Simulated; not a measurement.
# C4La2B4, a composed functional: a self-consistent calculation at fixed positions

Program: an electronic-structure code (development build), plane waves with its own PAW datasets. The cell is a slab in vacuum. It was generated, and needn't be a real material.

## Input

Lengths are in Å, energies in eV and positions fractional. Keys for the starting density, mixing and convergence are left out.

```yaml
crystal:
  lattice:
    - [3.963878, 0.0, 0.0]
    - [0.182916, 7.922378, 0.0]
    - [0.0, 0.0, 14.502205]
  atoms:
    - { symbol: C, position: [0.510404, 0.245775, 0.06496] }
    - { symbol: C, position: [0.850348, 0.754686, 0.150472] }
    - { symbol: C, position: [0.512964, 0.247439, 0.238876] }
    - { symbol: C, position: [0.176137, 0.746442, 0.14998] }
    - { symbol: La, position: [0.993763, 0.001784, 0.02054] }
    - { symbol: La, position: [0.029018, 0.49797, 0.025392] }
    - { symbol: B, position: [0.226665, 0.247669, 0.157667] }
    - { symbol: B, position: [0.510636, 0.742903, 0.081863] }
    - { symbol: B, position: [0.791854, 0.240157, 0.152006] }
    - { symbol: B, position: [0.511954, 0.74798, 0.222686] }
kpoints:
  mp_grid: { grid: [5, 3, 1], shift: [0.0, 0.5, 0.0] }
magnetization:
  spin_polarized: false
scf:
  occupations: { method: fermi_dirac }
  lower_state_search: "off"
hamiltonian:
  pseudopotentials: { kind: paw }
  xc:
    exchange: { pbe: { weight: 1.0, kappa: 0.686, mu: 0.1689 } }
    correlation: { pbe: { weight: 1.0, beta: 0.041 } }
basis:
  ecutwfc: 420
```

## Result

- Free energy: -14026.9655 eV per cell, -1402.6966 eV per atom (its zero depends on the PAW datasets)
- Energy extrapolated to zero smearing: -14026.8698 eV per cell
- Valence electrons: 50
- k-points at the start of the run: 8
- Spin: not polarised

Electrons near each atom are the smooth valence density's integral over a sphere (radii in Å: C 1.06, La 1.40, B 1.15). The spheres may overlap, only waves up to 11 Å⁻¹ are summed, and the values aren't ionic charges.

| Atom | Electrons |
|---|---|
| C 1 | 3.70 |
| C 2 | 4.44 |
| C 3 | 3.53 |
| C 4 | 4.46 |
| La 5 | 8.19 |
| La 6 | 8.19 |
| B 7 | 3.16 |
| B 8 | 3.08 |
| B 9 | 3.20 |
| B 10 | 2.66 |

Long-wave Fourier components of the smooth valence density, as its integral over the cell times exp(-iG·r), in electrons:

| h k l | d, Å | Re | Im |
|---|---|---|---|
| 0 0 1 | 14.502 | 35.2 | -24.1 |
| 0 1 0 | 7.922 | 0.23 | -0.43 |
| 0 0 2 | 7.251 | 10.8 | -23.3 |
| 0 1 1 | 6.953 | 0.31 | 0.26 |
| 0 1 -1 | 6.953 | -0.01 | 0.12 |
| 0 1 2 | 5.349 | 1.86 | -0.18 |
| 0 1 -2 | 5.349 | -1.77 | -0.72 |
| 0 0 3 | 4.834 | 2.30 | -9.53 |
| 0 1 3 | 4.127 | 1.39 | -2.78 |
| 0 1 -3 | 4.127 | -1.21 | -3.80 |
| 1 0 0 | 3.963 | 5.53 | -0.41 |
| 0 2 0 | 3.961 | -7.81 | -0.72 |
| 1 0 1 | 3.823 | 8.13 | 1.09 |
| 1 0 -1 | 3.823 | 7.96 | -2.23 |

This state isn't known to be the ground state.
